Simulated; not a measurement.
# Zn3Ge2S8K2, r2SCAN: a self-consistent calculation at fixed positions

Program: an electronic-structure code (development build), plane waves with its own PAW datasets. The cell is a known structure type with other elements put in, at an estimated volume, with no exact symmetry. It was generated, and needn't be a real material.

## Input

Lengths are in Å, energies in eV and positions fractional. Keys for the starting density, mixing and convergence are left out.

```yaml
crystal:
  lattice:
    - [4.40308159, 3.99661898, -0.02710045]
    - [4.47734229, -4.08184073, -0.05352525]
    - [0.80402225, -0.03738184, -9.08362707]
  atoms:
    - { symbol: Zn, position: [0.648707, 0.340699, 0.481521] }
    - { symbol: Zn, position: [0.135265, 0.834353, 0.503693] }
    - { symbol: Zn, position: [0.494564, 0.511944, 0.011963] }
    - { symbol: Ge, position: [0.100926, 0.413358, 0.280992] }
    - { symbol: Ge, position: [0.576656, 0.912788, 0.718903] }
    - { symbol: S, position: [0.212364, 0.265902, 0.450122] }
    - { symbol: S, position: [0.726744, 0.773077, 0.556999] }
    - { symbol: S, position: [0.236761, 0.27857, 0.077729] }
    - { symbol: S, position: [0.726464, 0.763259, 0.925571] }
    - { symbol: S, position: [0.766965, 0.371998, 0.277656] }
    - { symbol: S, position: [0.624694, 0.221574, 0.740395] }
    - { symbol: S, position: [0.096778, 0.754344, 0.248419] }
    - { symbol: S, position: [0.241055, 0.88078, 0.74687] }
    - { symbol: K, position: [0.611672, 0.928191, 0.209352] }
    - { symbol: K, position: [0.057276, 0.338675, 0.777084] }
kpoints:
  mp_grid: { grid: [3, 3, 2], shift: [0.5, 0.0, 0.0] }
magnetization:
  spin_polarized: false
scf:
  occupations: { method: fermi_dirac }
  lower_state_search: "off"
hamiltonian:
  pseudopotentials: { kind: paw }
  xc: r2scan
basis:
  ecutwfc: 500
```

## Result

- Free energy: -28920.7276 eV per cell, -1928.0485 eV per atom (its zero depends on the PAW datasets)
- Energy extrapolated to zero smearing: -28920.7276 eV per cell
- Valence electrons: 130
- k-points at the start of the run: 10
- Spin: not polarised

Electrons near each atom are the smooth valence density's integral over a sphere (radii in Å: Zn 1.40, Ge 1.40, S 1.32, K 1.40). The spheres may overlap, only waves up to 11 Å⁻¹ are summed, and the values aren't ionic charges.

| Atom | Electrons |
|---|---|
| Zn 1 | 11.56 |
| Zn 2 | 11.06 |
| Zn 3 | 11.28 |
| Ge 4 | 14.52 |
| Ge 5 | 14.58 |
| S 6 | 5.82 |
| S 7 | 5.77 |
| S 8 | 5.51 |
| S 9 | 5.46 |
| S 10 | 5.91 |
| S 11 | 5.73 |
| S 12 | 5.53 |
| S 13 | 5.60 |
| K 14 | 7.88 |
| K 15 | 7.91 |

Long-wave Fourier components of the smooth valence density, as its integral over the cell times exp(-iG·r), in electrons:

| h k l | d, Å | Re | Im |
|---|---|---|---|
| 0 0 1 | 9.076 | -14.9 | -1.52 |
| 0 1 0 | 6.017 | -7.24 | -2.00 |
| 1 0 0 | 5.909 | -8.14 | 1.44 |
| 0 1 1 | 5.187 | -18.0 | 21.2 |
| 1 0 1 | 5.094 | -19.8 | -15.4 |
| 0 1 -1 | 4.859 | -0.25 | -18.1 |
| 1 0 -1 | 4.821 | -3.21 | 13.6 |
| 0 0 2 | 4.538 | -9.17 | -0.40 |
| 1 1 0 | 4.419 | -11.1 | 0.28 |
| 1 1 1 | 4.134 | -0.82 | -2.62 |
| 1 -1 0 | 4.039 | -6.59 | 8.03 |
| 1 1 -1 | 3.829 | -14.2 | -1.59 |
| 0 1 2 | 3.753 | -3.41 | -8.07 |
| 1 0 2 | 3.709 | -7.46 | 11.0 |

This state isn't known to be the ground state.
